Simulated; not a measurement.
# K2Li2Cr2O8, PBE: a self-consistent calculation at fixed positions

Program: an electronic-structure code (development build), plane waves with its own PAW datasets. The cell is a known structure type with other elements put in, at an estimated volume. It was generated, and needn't be a real material.

## Input

Lengths are in Å, energies in eV and positions fractional. Keys for the starting density, mixing and convergence are left out.

```yaml
crystal:
  lattice:
    - [5.277921, 0.0, 0.0]
    - [-2.638961, 4.570817, 0.0]
    - [0.0, 0.0, 8.85719]
  atoms:
    - { symbol: K, position: [0.0, 0.0, 0.0] }
    - { symbol: K, position: [0.0, 0.0, 0.5] }
    - { symbol: Li, position: [0.3333, 0.6667, 0.18] }
    - { symbol: Li, position: [0.6667, 0.3333, 0.68] }
    - { symbol: Cr, position: [0.3333, 0.6667, 0.7925] }
    - { symbol: Cr, position: [0.6667, 0.3333, 0.2925] }
    - { symbol: O, position: [0.3333, 0.6667, 0.9678] }
    - { symbol: O, position: [0.6667, 0.3333, 0.4678] }
    - { symbol: O, position: [0.3973, 0.3613, 0.2337] }
    - { symbol: O, position: [0.6387, 0.036, 0.2337] }
    - { symbol: O, position: [0.964, 0.6027, 0.2337] }
    - { symbol: O, position: [0.3613, 0.3973, 0.7337] }
    - { symbol: O, position: [0.036, 0.6387, 0.7337] }
    - { symbol: O, position: [0.6027, 0.964, 0.7337] }
kpoints:
  mp_grid: { grid: [4, 4, 2], shift: [0.0, 0.0, 0.5] }
magnetization:
  spin_polarized: false
scf:
  occupations: { method: fermi_dirac }
  lower_state_search: "off"
hamiltonian:
  pseudopotentials: { kind: paw }
  xc: pbe
basis:
  ecutwfc: 420
```

## Result

- Free energy: -14787.8423 eV per cell, -1056.2745 eV per atom (its zero depends on the PAW datasets)
- Energy extrapolated to zero smearing: -14787.8423 eV per cell
- Valence electrons: 100
- k-points at the start of the run: 10
- Spin: not polarised

Electrons near each atom are the smooth valence density's integral over a sphere (radii in Å: K 1.40, Li 1.40, Cr 1.40, O 0.95). The spheres may overlap, only waves up to 11 Å⁻¹ are summed, and the values aren't ionic charges.

| Atom | Electrons |
|---|---|
| K 1 | 7.81 |
| K 2 | 7.81 |
| Li 3 | 4.16 |
| Li 4 | 4.16 |
| Cr 5 | 18.11 |
| Cr 6 | 18.11 |
| O 7 | 5.85 |
| O 8 | 5.85 |
| O 9 | 5.80 |
| O 10 | 5.80 |
| O 11 | 5.80 |
| O 12 | 5.80 |
| O 13 | 5.80 |
| O 14 | 5.80 |

Long-wave Fourier components of the smooth valence density, as its integral over the cell times exp(-iG·r), in electrons:

| h k l | d, Å | Re | Im |
|---|---|---|---|
| 1 0 0 | 4.571 | -10.6 | 0.00 |
| 0 1 0 | 4.571 | -10.6 | 0.00 |
| 1 -1 0 | 4.571 | -10.6 | 0.00 |
| 0 0 2 | 4.429 | -30.5 | 5.48 |
| 1 0 1 | 4.062 | 20.4 | -15.0 |
| 1 0 -1 | 4.062 | -20.4 | -15.0 |
| 0 1 1 | 4.062 | -20.4 | 15.0 |
| 0 1 -1 | 4.062 | 20.4 | 15.0 |
| 1 -1 1 | 4.062 | -20.4 | 14.9 |
| 1 -1 -1 | 4.062 | 20.4 | 14.9 |
| 1 0 2 | 3.181 | 20.0 | -4.29 |
| 1 0 -2 | 3.181 | 20.0 | 4.29 |
| 0 1 2 | 3.181 | 20.0 | -4.29 |
| 0 1 -2 | 3.181 | 20.0 | 4.29 |

This state isn't known to be the ground state.
